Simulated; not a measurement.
# YbLiSnPd, PBE: a self-consistent calculation at fixed positions

Program: an electronic-structure code (development build), plane waves with its own PAW datasets. The cell is a known structure type with other elements put in, then strained and with its atoms displaced. It was generated, and needn't be a real material.

## Input

Lengths are in Å, energies in eV and positions fractional. Keys for the starting density, mixing and convergence are left out.

```yaml
crystal:
  lattice:
    - [-0.02229, 3.321455, 3.354049]
    - [3.270084, 0.003082, 3.328677]
    - [3.27282, 3.298819, 0.000346]
  atoms:
    - { symbol: Yb, position: [0.485028, 0.510003, 0.497271] }
    - { symbol: Li, position: [0.748057, 0.737047, 0.737906] }
    - { symbol: Sn, position: [0.990805, 0.029794, 0.973881] }
    - { symbol: Pd, position: [0.23255, 0.255165, 0.251634] }
kpoints:
  mp_grid: { grid: [5, 5, 5], shift: [0.5, 0.5, 0.0] }
magnetization:
  spin_polarized: false
scf:
  occupations: { method: fermi_dirac }
  lower_state_search: "off"
hamiltonian:
  pseudopotentials: { kind: paw }
  xc: pbe
basis:
  ecutwfc: 420
```

## Result

- Free energy: -26999.3663 eV per cell, -6749.8416 eV per atom (its zero depends on the PAW datasets)
- Energy extrapolated to zero smearing: -26999.2739 eV per cell
- Valence electrons: 59
- k-points at the start of the run: 63
- Spin: not polarised

Electrons near each atom are the smooth valence density's integral over a sphere (radii in Å: Yb 1.40, Li 1.40, Sn 1.40, Pd 1.40). The spheres may overlap, only waves up to 11 Å⁻¹ are summed, and the values aren't ionic charges.

| Atom | Electrons |
|---|---|
| Yb 1 | 22.18 |
| Li 2 | 2.89 |
| Sn 3 | 12.39 |
| Pd 4 | 17.40 |

Long-wave Fourier components of the smooth valence density, as its integral over the cell times exp(-iG·r), in electrons:

| h k l | d, Å | Re | Im |
|---|---|---|---|
| 1 0 0 | 3.850 | -7.23 | -12.7 |
| 1 1 1 | 3.815 | -9.30 | 11.0 |
| 0 0 1 | 3.815 | -9.20 | -10.3 |
| 0 1 0 | 3.811 | -9.52 | -12.2 |
| 1 1 0 | 3.341 | 11.7 | -1.77 |
| 1 0 1 | 3.308 | 11.4 | 2.46 |
| 0 1 1 | 3.283 | 11.7 | -0.77 |
| 2 1 1 | 2.360 | 30.7 | 4.46 |
| 1 0 -1 | 2.350 | 30.8 | 1.39 |
| 0 1 -1 | 2.342 | 30.4 | -3.46 |
| 1 -1 0 | 2.337 | 30.3 | 4.85 |
| 1 2 1 | 2.333 | 30.5 | -0.44 |
| 1 1 2 | 2.323 | 30.3 | 3.02 |
| 2 1 0 | 2.019 | -7.93 | 3.95 |

This state isn't known to be the ground state.
